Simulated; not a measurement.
# Al11Mn4, r2SCAN: a self-consistent calculation at fixed positions

Program: an electronic-structure code (development build), plane waves with its own PAW datasets. The cell is a slab in vacuum. It was generated, and needn't be a real material.

## Input

Lengths are in Å, energies in eV and positions fractional. Keys for the starting density, mixing and convergence are left out.

```yaml
crystal:
  lattice:
    - [5.174989, 0.0, 0.0]
    - [1.281077, -11.825321, 0.0]
    - [0.0, 0.0, 20.17404455]
  atoms:
    - { symbol: Al, position: [0.079556, 0.125023, 0.57866654] }
    - { symbol: Al, position: [0.736374, 0.44269, 0.54861591] }
    - { symbol: Al, position: [0.903124, 0.753454, 0.55708422] }
    - { symbol: Al, position: [0.327179, 0.875875, 0.56903497] }
    - { symbol: Al, position: [0.340784, 0.67271, 0.575552] }
    - { symbol: Mn, position: [0.692692, 0.383542, 0.42133346] }
    - { symbol: Mn, position: [0.2734, 0.453812, 0.50558259] }
    - { symbol: Al, position: [0.014531, 0.240756, 0.46894558] }
    - { symbol: Al, position: [0.90856, 0.571496, 0.46122776] }
    - { symbol: Al, position: [0.835538, 0.993636, 0.48020132] }
    - { symbol: Al, position: [0.098466, 0.816762, 0.441777] }
    - { symbol: Mn, position: [0.313339, 0.028754, 0.47290442] }
    - { symbol: Mn, position: [0.667969, 0.764458, 0.45882946] }
    - { symbol: Al, position: [0.577116, 0.220185, 0.50148018] }
    - { symbol: Al, position: [0.504524, 0.573414, 0.42798183] }
kpoints:
  mp_grid: { grid: [4, 2, 1], shift: [0.0, 0.0, 0.0] }
magnetization:
  spin_polarized: false
scf:
  occupations: { method: gaussian, width: 0.1118 }
  lower_state_search: "off"
hamiltonian:
  pseudopotentials: { kind: paw }
  xc: r2scan
efield:
  axis: 3
  dipole_correction: true
  amplitude: -0.136
basis:
  ecutwfc: 500
```

## Result

- Free energy: -21541.3815 eV per cell, -1436.0921 eV per atom (its zero depends on the PAW datasets)
- Energy extrapolated to zero smearing: -21541.3134 eV per cell
- Valence electrons: 93
- k-points at the start of the run: 6
- Spin: not polarised

Electrons near each atom are the smooth valence density's integral over a sphere (radii in Å: Al 1.40, Mn 1.40). The spheres may overlap, only waves up to 11 Å⁻¹ are summed, and the values aren't ionic charges.

| Atom | Electrons |
|---|---|
| Al 1 | 1.79 |
| Al 2 | 1.92 |
| Al 3 | 2.16 |
| Al 4 | 1.92 |
| Al 5 | 1.95 |
| Mn 6 | 14.35 |
| Mn 7 | 14.31 |
| Al 8 | 2.10 |
| Al 9 | 2.38 |
| Al 10 | 1.98 |
| Al 11 | 2.05 |
| Mn 12 | 14.25 |
| Mn 13 | 14.49 |
| Al 14 | 1.96 |
| Al 15 | 2.30 |

Long-wave Fourier components of the smooth valence density, as the integral over the cell of the density times exp(-iG·r), in electrons:

| h k l | d, Å | Re | Im |
|---|---|---|---|
| 0 0 1 | 20.174 | -86.9 | -10.9 |
| 0 1 0 | 11.825 | -9.48 | 1.78 |
| 0 1 1 | 10.202 | 6.75 | 1.29 |
| 0 1 -1 | 10.202 | 9.84 | -4.85 |
| 0 0 2 | 10.087 | 70.7 | 20.1 |
| 0 1 2 | 7.674 | -3.04 | -2.58 |
| 0 1 -2 | 7.674 | -7.25 | 6.26 |
| 0 0 3 | 6.725 | -49.7 | -26.3 |
| 0 2 0 | 5.913 | 9.87 | 15.8 |
| 0 1 3 | 5.846 | 0.00 | 1.11 |
| 0 1 -3 | 5.846 | 2.25 | -5.19 |
| 0 2 1 | 5.674 | -4.37 | -14.4 |
| 0 2 -1 | 5.674 | -15.7 | -14.3 |
| 1 0 0 | 5.145 | -14.7 | -0.36 |

This state isn't known to be the ground state. Spin polarisation was switched off, and a magnetic state may lie much lower.
